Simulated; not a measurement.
# Ni4Se8, r2SCAN: a self-consistent calculation at fixed positions

Program: an electronic-structure code (development build), plane waves with its own PAW datasets. The cell is a known structure type with other elements put in, then strained and with its atoms displaced. It was generated, and needn't be a real material.

## Input

Lengths are in Å, energies in eV and positions fractional. Keys for the starting density, mixing and convergence are left out.

```yaml
crystal:
  lattice:
    - [5.979058, -0.003762, 0.028758]
    - [-0.003762, 5.92064, -0.004692]
    - [0.028758, -0.004692, 5.983969]
  atoms:
    - { symbol: Ni, position: [0.020118, 0.006981, 0.9955] }
    - { symbol: Ni, position: [0.510171, 0.977572, 0.546811] }
    - { symbol: Ni, position: [0.483152, 0.429921, 0.98182] }
    - { symbol: Ni, position: [0.020724, 0.431592, 0.510842] }
    - { symbol: Se, position: [0.37443, 0.373517, 0.38936] }
    - { symbol: Se, position: [0.139648, 0.646791, 0.875727] }
    - { symbol: Se, position: [0.897729, 0.099932, 0.601242] }
    - { symbol: Se, position: [0.647271, 0.887695, 0.103668] }
    - { symbol: Se, position: [0.656753, 0.618063, 0.582951] }
    - { symbol: Se, position: [0.908502, 0.396098, 0.07546] }
    - { symbol: Se, position: [0.168877, 0.895801, 0.377475] }
    - { symbol: Se, position: [0.391913, 0.157288, 0.854196] }
kpoints:
  mp_grid: { grid: [3, 3, 3], shift: [0.5, 0.0, 0.5] }
magnetization:
  spin_polarized: false
scf:
  occupations: { method: fermi_dirac }
  lower_state_search: "off"
hamiltonian:
  pseudopotentials: { kind: paw }
  xc: r2scan
basis:
  ecutwfc: 500
```

## Result

- Free energy: -67205.8987 eV per cell, -5600.4916 eV per atom (its zero depends on the PAW datasets)
- Energy extrapolated to zero smearing: -67205.7696 eV per cell
- Valence electrons: 200
- k-points at the start of the run: 14
- Spin: not polarised

Electrons near each atom are the smooth valence density's integral over a sphere (radii in Å: Ni 1.38, Se 1.40). The spheres may overlap, only waves up to 11 Å⁻¹ are summed, and the values aren't ionic charges.

| Atom | Electrons |
|---|---|
| Ni 1 | 17.75 |
| Ni 2 | 17.90 |
| Ni 3 | 18.27 |
| Ni 4 | 17.84 |
| Se 5 | 15.12 |
| Se 6 | 15.10 |
| Se 7 | 15.24 |
| Se 8 | 14.89 |
| Se 9 | 15.03 |
| Se 10 | 15.06 |
| Se 11 | 15.06 |
| Se 12 | 15.85 |

Long-wave Fourier components of the smooth valence density, as its integral over the cell times exp(-iG·r), in electrons:

| h k l | d, Å | Re | Im |
|---|---|---|---|
| 0 0 1 | 5.984 | -1.53 | 11.0 |
| 1 0 0 | 5.979 | 1.66 | -7.82 |
| 0 1 0 | 5.921 | 4.01 | -12.6 |
| 1 0 1 | 4.250 | 2.35 | -3.59 |
| 0 1 -1 | 4.212 | -5.20 | -3.77 |
| 1 -1 0 | 4.210 | 5.41 | 1.88 |
| 1 0 -1 | 4.209 | 3.71 | 2.71 |
| 0 1 1 | 4.205 | 1.00 | -1.20 |
| 1 1 0 | 4.204 | -5.51 | 2.04 |
| 1 -1 1 | 3.456 | 18.7 | -15.9 |
| 1 1 1 | 3.449 | 16.5 | 14.3 |
| 1 1 -1 | 3.431 | 25.5 | 19.9 |
| 1 -1 -1 | 3.430 | 12.8 | -7.93 |
| 0 0 2 | 2.992 | 68.9 | -1.69 |

This state isn't known to be the ground state.
